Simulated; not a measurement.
# FCuO3, r2SCAN: a self-consistent calculation at fixed positions

Program: an electronic-structure code (development build), plane waves with its own PAW datasets. The system is an isolated atom, molecule or cluster in a periodic box.

## Input

Lengths are in Å, energies in eV and positions fractional. Keys for the starting density, mixing and convergence are left out.

```yaml
crystal:
  lattice:
    - [11.228021, 0.0, 0.0]
    - [0.0, 11.228021, 0.0]
    - [0.0, 0.0, 11.228021]
  atoms:
    - { symbol: F, position: [0.360886866, 0.50349131, 0.393315012] }
    - { symbol: Cu, position: [0.5, 0.5, 0.5], spin: 1 }
    - { symbol: O, position: [0.569220422, 0.648383543, 0.428564656] }
    - { symbol: O, position: [0.420682447, 0.360796243, 0.578923785] }
    - { symbol: O, position: [0.65978224, 0.492534234, 0.578923785] }
kpoints:
  mp_grid: { grid: [1, 1, 1], shift: [0.0, 0.0, 0.0] }
magnetization:
  spin_polarized: true
scf:
  occupations: { method: cold, width: 0.0102 }
hamiltonian:
  pseudopotentials: { kind: paw }
  xc: r2scan
basis:
  ecutwfc: 500
```

## Result

- Free energy: -9131.7025 eV per cell, -1826.3405 eV per atom (its zero depends on the PAW datasets)
- Energy extrapolated to zero smearing: -9131.7025 eV per cell
- Valence electrons: 44
- k-points at the start of the run: 1
- Spin: collinear
- Total spin moment of the cell: about 6.0 μB

Electrons near each atom are the smooth valence density's integral over a sphere (radii in Å: F 0.96, Cu 1.40, O 0.95). The spheres may overlap, only waves up to 11 Å⁻¹ are summed, and the values aren't ionic charges. The spin moments are the program's own, from other spheres that don't overlap.

| Atom | Electrons | Spin moment, μB |
|---|---|---|
| F 1 | 6.61 | 0.25 |
| Cu 2 | 18.55 | 0.83 |
| O 3 | 5.16 | 1.47 |
| O 4 | 5.15 | 1.48 |
| O 5 | 5.17 | 1.45 |

Long-wave Fourier components of the smooth valence density, as its integral over the cell times exp(-iG·r), in electrons:

| h k l | d, Å | Re | Im |
|---|---|---|---|
| 0 0 1 | 11.228 | -39.4 | -1.45 |
| 0 1 0 | 11.228 | -38.5 | 0.10 |
| 1 0 0 | 11.228 | -36.4 | -0.89 |
| 0 1 1 | 7.939 | 38.9 | 1.22 |
| 0 1 -1 | 7.939 | 30.3 | -1.57 |
| 1 0 1 | 7.939 | 29.8 | 1.44 |
| 1 0 -1 | 7.939 | 36.4 | -1.01 |
| 1 1 0 | 7.939 | 27.9 | 0.60 |
| 1 -1 0 | 7.939 | 35.3 | 1.16 |
| 1 1 1 | 6.482 | -25.3 | -1.18 |
| 1 1 -1 | 6.482 | -26.2 | 1.35 |
| 1 -1 1 | 6.482 | -24.3 | -1.58 |
| 1 -1 -1 | 6.482 | -40.0 | 0.47 |
| 0 0 2 | 5.614 | 27.9 | 1.73 |

This state isn't known to be the ground state.
